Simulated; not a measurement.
# Sc2Te2, PBE: a self-consistent calculation at fixed positions

Program: an electronic-structure code (development build), plane waves with its own PAW datasets. The cell is a known structure type with other elements put in, at an estimated volume, with no exact symmetry. It was generated, and needn't be a real material.

## Input

Lengths are in Å, energies in eV and positions fractional. Keys for the starting density, mixing and convergence are left out.

```yaml
crystal:
  lattice:
    - [4.01300603, -0.01603782, 0.0220927]
    - [-2.02039235, 3.53514936, -0.00567689]
    - [0.03285379, 0.00921991, 6.01761457]
  atoms:
    - { symbol: Sc, position: [0.989941, 0.001381, 0.992707] }
    - { symbol: Sc, position: [0.951257, 0.981537, 0.501313] }
    - { symbol: Te, position: [0.301825, 0.641201, 0.245841] }
    - { symbol: Te, position: [0.64491, 0.330707, 0.746619] }
kpoints:
  mp_grid: { grid: [5, 5, 3], shift: [0.5, 0.0, 0.5] }
magnetization:
  spin_polarized: false
scf:
  occupations: { method: cold, width: 0.016 }
  lower_state_search: "off"
hamiltonian:
  pseudopotentials: { kind: paw }
  xc: pbe
basis:
  ecutwfc: 420
```

## Result

- Free energy: -18234.9992 eV per cell, -4558.7498 eV per atom (its zero depends on the PAW datasets)
- Energy extrapolated to zero smearing: -18234.9992 eV per cell
- Valence electrons: 54
- k-points at the start of the run: 38
- Spin: not polarised

Electrons near each atom are the smooth valence density's integral over a sphere (radii in Å: Sc 1.40, Te 1.40). The spheres may overlap, only waves up to 11 Å⁻¹ are summed, and the values aren't ionic charges.

| Atom | Electrons |
|---|---|
| Sc 1 | 9.91 |
| Sc 2 | 9.91 |
| Te 3 | 14.44 |
| Te 4 | 14.47 |

Long-wave Fourier components of the smooth valence density, as its integral over the cell times exp(-iG·r), in electrons:

| h k l | d, Å | Re | Im |
|---|---|---|---|
| 0 0 1 | 6.017 | 0.06 | 0.51 |
| 0 1 0 | 3.527 | 2.51 | -0.30 |
| 1 -1 0 | 3.500 | 4.45 | 1.11 |
| 1 0 0 | 3.476 | 4.14 | 0.95 |
| 0 1 1 | 3.047 | 15.7 | 1.31 |
| 0 1 -1 | 3.039 | -15.7 | -2.19 |
| 1 -1 1 | 3.036 | 16.8 | 1.32 |
| 1 0 1 | 3.024 | -16.2 | -4.37 |
| 1 -1 -1 | 3.015 | -16.6 | -2.04 |
| 0 0 2 | 3.009 | -6.33 | -0.42 |
| 1 0 -1 | 2.996 | 16.7 | 0.47 |
| 0 1 2 | 2.292 | 17.5 | 1.97 |
| 1 -1 2 | 2.291 | 16.1 | 2.47 |
| 1 0 2 | 2.287 | 15.8 | 3.51 |

This state isn't known to be the ground state.
